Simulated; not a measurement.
# SrZrF3, PBE: a self-consistent calculation at fixed positions

Program: an electronic-structure code (development build), plane waves with its own PAW datasets. The cell is a known structure type with other elements put in, at an estimated volume. It was generated, and needn't be a real material.

## Input

Lengths are in Å, energies in eV and positions fractional. Keys for the starting density, mixing and convergence are left out.

```yaml
crystal:
  lattice:
    - [4.302328, 0.0, 0.0]
    - [0.0, 4.302328, 0.0]
    - [0.0, 0.0, 4.302328]
  atoms:
    - { symbol: Sr, position: [0.0, 0.0, 0.0] }
    - { symbol: Zr, position: [0.5, 0.5, 0.5] }
    - { symbol: F, position: [0.0, 0.0, 0.5] }
    - { symbol: F, position: [0.5, 0.0, 0.0] }
    - { symbol: F, position: [0.0, 0.5, 0.0] }
kpoints:
  mp_grid: { grid: [4, 4, 4], shift: [0.5, 0.5, 0.5] }
magnetization:
  spin_polarized: false
scf:
  occupations: { method: fermi_dirac }
  lower_state_search: "off"
hamiltonian:
  pseudopotentials: { kind: paw }
  xc: pbe
basis:
  ecutwfc: 420
```

## Result

- Free energy: -10153.2626 eV per cell, -2030.6525 eV per atom (its zero depends on the PAW datasets)
- Energy extrapolated to zero smearing: -10153.1502 eV per cell
- Valence electrons: 43
- k-points at the start of the run: 4
- Spin: not polarised

Electrons near each atom are the smooth valence density's integral over a sphere (radii in Å: Sr 1.40, Zr 1.40, F 0.96). The spheres may overlap, only waves up to 11 Å⁻¹ are summed, and the values aren't ionic charges.

| Atom | Electrons |
|---|---|
| Sr 1 | 8.71 |
| Zr 2 | 9.77 |
| F 3 | 6.75 |
| F 4 | 6.75 |
| F 5 | 6.75 |

Long-wave Fourier components of the smooth valence density, as its integral over the cell times exp(-iG·r), in electrons:

| h k l | d, Å | Re | Im |
|---|---|---|---|
| 0 0 1 | 4.302 | 4.82 | 0.00 |
| 0 1 0 | 4.302 | 4.82 | 0.00 |
| 1 0 0 | 4.302 | 4.82 | 0.00 |
| 0 1 1 | 3.042 | 5.28 | 0.00 |
| 0 1 -1 | 3.042 | 5.28 | 0.00 |
| 1 0 1 | 3.042 | 5.28 | 0.00 |
| 1 0 -1 | 3.042 | 5.28 | 0.00 |
| 1 1 0 | 3.042 | 5.28 | 0.00 |
| 1 -1 0 | 3.042 | 5.28 | 0.00 |
| 1 1 1 | 2.484 | -15.6 | 0.00 |
| 1 1 -1 | 2.484 | -15.6 | 0.00 |
| 1 -1 1 | 2.484 | -15.6 | 0.00 |
| 1 -1 -1 | 2.484 | -15.6 | 0.00 |
| 0 0 2 | 2.151 | 19.7 | 0.00 |

This state isn't known to be the ground state.
